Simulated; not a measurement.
# Co3S2Sn2, PBE: a self-consistent calculation at fixed positions

Program: an electronic-structure code (development build), plane waves with its own PAW datasets. The cell is strained, with displaced atoms. It was generated, and needn't be a real material.

## Input

Lengths are in Å, energies in eV and positions fractional. Keys for the starting density, mixing and convergence are left out.

```yaml
crystal:
  lattice:
    - [2.643305, 4.88556, 0.068735]
    - [-2.819474, 4.987272, -0.098364]
    - [0.195206, -3.304913, 4.403207]
  atoms:
    - { symbol: Co, position: [0.034719, 0.949551, 0.476778], spin: 3, spin_axis: [0.03543, -0.59991, 0.79928] }
    - { symbol: Co, position: [0.469599, 0.021412, 0.487871], spin: -3, spin_axis: [0.03543, -0.59991, 0.79928] }
    - { symbol: Co, position: [0.984207, 0.48973, 0.480587], spin: 3, spin_axis: [0.03543, -0.59991, 0.79928] }
    - { symbol: S, position: [0.269665, 0.268528, 0.85469] }
    - { symbol: S, position: [0.681549, 0.734771, 0.148177] }
    - { symbol: Sn, position: [0.515457, 0.518756, 0.544668] }
    - { symbol: Sn, position: [0.00198, 0.006944, 0.991196] }
kpoints:
  mp_grid: { grid: [4, 4, 4], shift: [0.5, 0.0, 0.5] }
magnetization:
  noncollinear: true
  spin_orbit: false
scf:
  occupations: { method: fermi_dirac }
hamiltonian:
  pseudopotentials: { kind: paw }
  xc: pbe
basis:
  ecutwfc: 420
```

## Result

- Free energy: -29232.4603 eV per cell, -4176.0658 eV per atom (its zero depends on the PAW datasets)
- Energy extrapolated to zero smearing: -29232.3796 eV per cell
- Valence electrons: 91
- k-points at the start of the run: 32
- Spin: spinor wavefunctions
- Total spin moment of the cell: about (0.0, -0.7, 0.9) μB

Electrons near each atom are the smooth valence density's integral over a sphere (radii in Å: Co 1.39, S 1.32, Sn 1.40). The spheres may overlap, only waves up to 11 Å⁻¹ are summed, and the values aren't ionic charges. The spin moments are the program's own, under a smooth weight round each atom that overlaps its neighbours', so an atom can show some of a neighbour's spin and they needn't add up to the total.

| Atom | Electrons | Spin moment (x, y, z), μB |
|---|---|---|
| Co 1 | 16.86 | 0.02, -0.30, 0.40 |
| Co 2 | 17.11 | 0.01, -0.13, 0.17 |
| Co 3 | 16.71 | 0.02, -0.27, 0.35 |
| S 4 | 5.42 | 0.00, -0.01, 0.01 |
| S 5 | 5.57 | 0.00, -0.01, 0.01 |
| Sn 6 | 12.21 | 0.00, 0.01, -0.01 |
| Sn 7 | 12.23 | 0.00, 0.01, -0.01 |

Long-wave Fourier components of the smooth valence density, as its integral over the cell times exp(-iG·r), in electrons:

| h k l | d, Å | Re | Im |
|---|---|---|---|
| 1 1 -1 | 4.627 | 12.6 | -1.19 |
| 1 0 0 | 4.500 | 12.4 | -4.01 |
| 0 1 0 | 4.467 | 13.0 | 2.44 |
| 0 0 1 | 4.387 | -38.3 | -1.61 |
| 0 1 -1 | 4.013 | -0.36 | 0.36 |
| 1 1 0 | 3.939 | -1.24 | -5.33 |
| 1 0 -1 | 3.736 | -0.48 | 6.92 |
| 1 2 -1 | 2.863 | 8.12 | -7.48 |
| 2 1 -1 | 2.772 | 7.62 | 3.01 |
| 1 0 1 | 2.762 | 5.00 | -0.60 |
| 1 1 -2 | 2.743 | 4.89 | 1.60 |
| 1 -1 0 | 2.726 | 5.99 | -9.31 |
| 0 1 1 | 2.653 | 6.10 | -5.20 |
| 1 2 -2 | 2.438 | 13.8 | 1.25 |

This state isn't known to be the ground state.
